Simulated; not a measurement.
# I3As2O8S, PBE: a self-consistent calculation at fixed positions

Program: an electronic-structure code (development build), plane waves with its own PAW datasets. The cell is a crystal's, with a point defect. It was generated, and needn't be a real material.

## Input

Lengths are in Å, energies in eV and positions fractional. Keys for the starting density, mixing and convergence are left out.

```yaml
crystal:
  lattice:
    - [5.854721, 0.00363, 0.007657]
    - [-2.924217, 5.092673, -0.018592]
    - [-2.91723, 1.676126, 6.95106]
  atoms:
    - { symbol: I, position: [0.983561, 0.988905, 0.008664] }
    - { symbol: I, position: [0.24338, 0.809132, 0.610787] }
    - { symbol: I, position: [0.778221, 0.220243, 0.382764] }
    - { symbol: As, position: [0.37682, 0.588547, 0.201518] }
    - { symbol: As, position: [0.588453, 0.395406, 0.788931] }
    - { symbol: O, position: [0.306596, 0.670226, 0.985458] }
    - { symbol: O, position: [0.709618, 0.330901, 0.035284] }
    - { symbol: O, position: [0.268365, 0.224049, 0.301724] }
    - { symbol: O, position: [0.733317, 0.699708, 0.288887] }
    - { symbol: O, position: [0.280465, 0.747305, 0.287977] }
    - { symbol: O, position: [0.217447, 0.247515, 0.716783] }
    - { symbol: O, position: [0.730362, 0.777977, 0.695184] }
    - { symbol: O, position: [0.75228, 0.279776, 0.708722] }
    - { symbol: S, position: [0.65661, 0.559724, 0.121206] }
kpoints:
  mp_grid: { grid: [4, 4, 3], shift: [0.0, 0.5, 0.5] }
magnetization:
  spin_polarized: false
scf:
  occupations: { method: fermi_dirac }
  lower_state_search: "off"
hamiltonian:
  pseudopotentials: { kind: paw }
  xc: pbe
basis:
  ecutwfc: 420
```

## Result

- Free energy: -37668.8425 eV per cell, -2690.6316 eV per atom (its zero depends on the PAW datasets)
- Energy extrapolated to zero smearing: -37668.6879 eV per cell
- Valence electrons: 135
- k-points at the start of the run: 24
- Spin: not polarised

Electrons near each atom are the smooth valence density's integral over a sphere (radii in Å: I 1.40, As 1.40, O 0.95, S 1.32). The spheres may overlap, only waves up to 11 Å⁻¹ are summed, and the values aren't ionic charges.

| Atom | Electrons |
|---|---|
| I 1 | 14.91 |
| I 2 | 14.76 |
| I 3 | 14.96 |
| As 4 | 17.40 |
| As 5 | 15.47 |
| O 6 | 6.00 |
| O 7 | 5.77 |
| O 8 | 5.55 |
| O 9 | 5.92 |
| O 10 | 5.67 |
| O 11 | 5.52 |
| O 12 | 5.47 |
| O 13 | 5.57 |
| S 14 | 6.74 |

Long-wave Fourier components of the smooth valence density, as its integral over the cell times exp(-iG·r), in electrons:

| h k l | d, Å | Re | Im |
|---|---|---|---|
| 0 0 1 | 6.960 | 5.29 | -5.21 |
| 0 1 0 | 4.956 | -9.39 | 0.62 |
| 1 0 0 | 4.934 | -10.2 | 2.74 |
| 1 -1 -1 | 4.924 | 2.66 | 1.17 |
| 1 -1 0 | 4.572 | 1.78 | -1.44 |
| 1 0 -1 | 4.568 | 4.73 | 2.18 |
| 0 1 1 | 4.568 | 1.22 | 7.32 |
| 0 1 -1 | 3.656 | -11.4 | -2.22 |
| 1 0 1 | 3.639 | -2.42 | 2.86 |
| 1 -1 -2 | 3.629 | -10.7 | 3.37 |
| 0 0 2 | 3.480 | -19.3 | -6.43 |
| 1 -1 1 | 3.232 | 39.2 | 0.68 |
| 1 0 -2 | 3.227 | 39.3 | 0.23 |
| 0 1 2 | 3.220 | 44.2 | 4.43 |

This state isn't known to be the ground state.
